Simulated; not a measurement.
# Mg2Cu2Ga, a composed functional: a self-consistent calculation at fixed positions

Program: an electronic-structure code (development build), plane waves with its own PAW datasets. The cell is a known structure type with other elements put in, at an estimated volume. It was generated, and needn't be a real material.

## Input

Lengths are in Å, energies in eV and positions fractional. Keys for the starting density, mixing and convergence are left out.

```yaml
crystal:
  lattice:
    - [0.0, 3.89641, 0.0]
    - [3.89641, 0.0, 0.0]
    - [1.948205, 1.948205, -4.78656]
  atoms:
    - { symbol: Mg, position: [0.388, 0.388, 0.224] }
    - { symbol: Mg, position: [0.612, 0.612, 0.776] }
    - { symbol: Cu, position: [0.75, 0.25, 0.5] }
    - { symbol: Cu, position: [0.25, 0.75, 0.5] }
    - { symbol: Ga, position: [0.0, 0.0, 0.0] }
kpoints:
  mp_grid: { grid: [3, 3, 2], shift: [0, 0, 0] }
magnetization:
  spin_polarized: false
scf:
  occupations: { method: fermi_dirac, width: 0.0153 }
hamiltonian:
  pseudopotentials: { kind: paw }
  xc: { preset: r2scan0, exx: 0.214 }
basis:
  ecutwfc: 500
```

## Result

The hybrid ran on the mesh above. Its free energy and density were then corrected to a 5×5×4 mesh, by adding the change that an r2SCAN run showed between the two meshes.

- Free energy: -20896.7662 eV per cell, -4179.3532 eV per atom (its zero depends on the PAW datasets)
- Valence electrons: 71
- k-points at the start of the run: 8
- Spin: not polarised

Electrons near each atom are the smooth valence density's integral over a sphere (radii in Å: Mg 1.40, Cu 1.40, Ga 1.40). The spheres may overlap, only waves up to 11 Å⁻¹ are summed, and the values aren't ionic charges.

| Atom | Electrons |
|---|---|
| Mg 1 | 9.48 |
| Mg 2 | 9.48 |
| Cu 3 | 18.75 |
| Cu 4 | 18.75 |
| Ga 5 | 11.93 |

Long-wave Fourier components of the smooth valence density, as its integral over the cell times exp(-iG·r), in electrons:

| h k l | d, Å | Re | Im |
|---|---|---|---|
| 0 0 1 | 4.787 | -20.3 | 0.00 |
| 0 1 0 | 3.609 | -1.71 | 0.00 |
| 0 1 1 | 3.609 | -1.71 | 0.00 |
| 1 0 0 | 3.609 | -1.71 | 0.00 |
| 1 0 1 | 3.609 | -1.71 | 0.00 |
| 1 1 1 | 2.755 | -5.86 | 0.00 |
| 1 -1 0 | 2.755 | -5.84 | 0.00 |
| 0 1 2 | 2.469 | 14.7 | 0.00 |
| 0 1 -1 | 2.469 | 14.7 | 0.00 |
| 1 0 2 | 2.469 | 14.7 | 0.00 |
| 1 0 -1 | 2.469 | 14.7 | 0.00 |
| 0 0 2 | 2.393 | 21.8 | 0.00 |
| 1 1 0 | 2.388 | 35.7 | 0.00 |
| 1 1 2 | 2.388 | 35.7 | 0.00 |

This state isn't known to be the ground state.
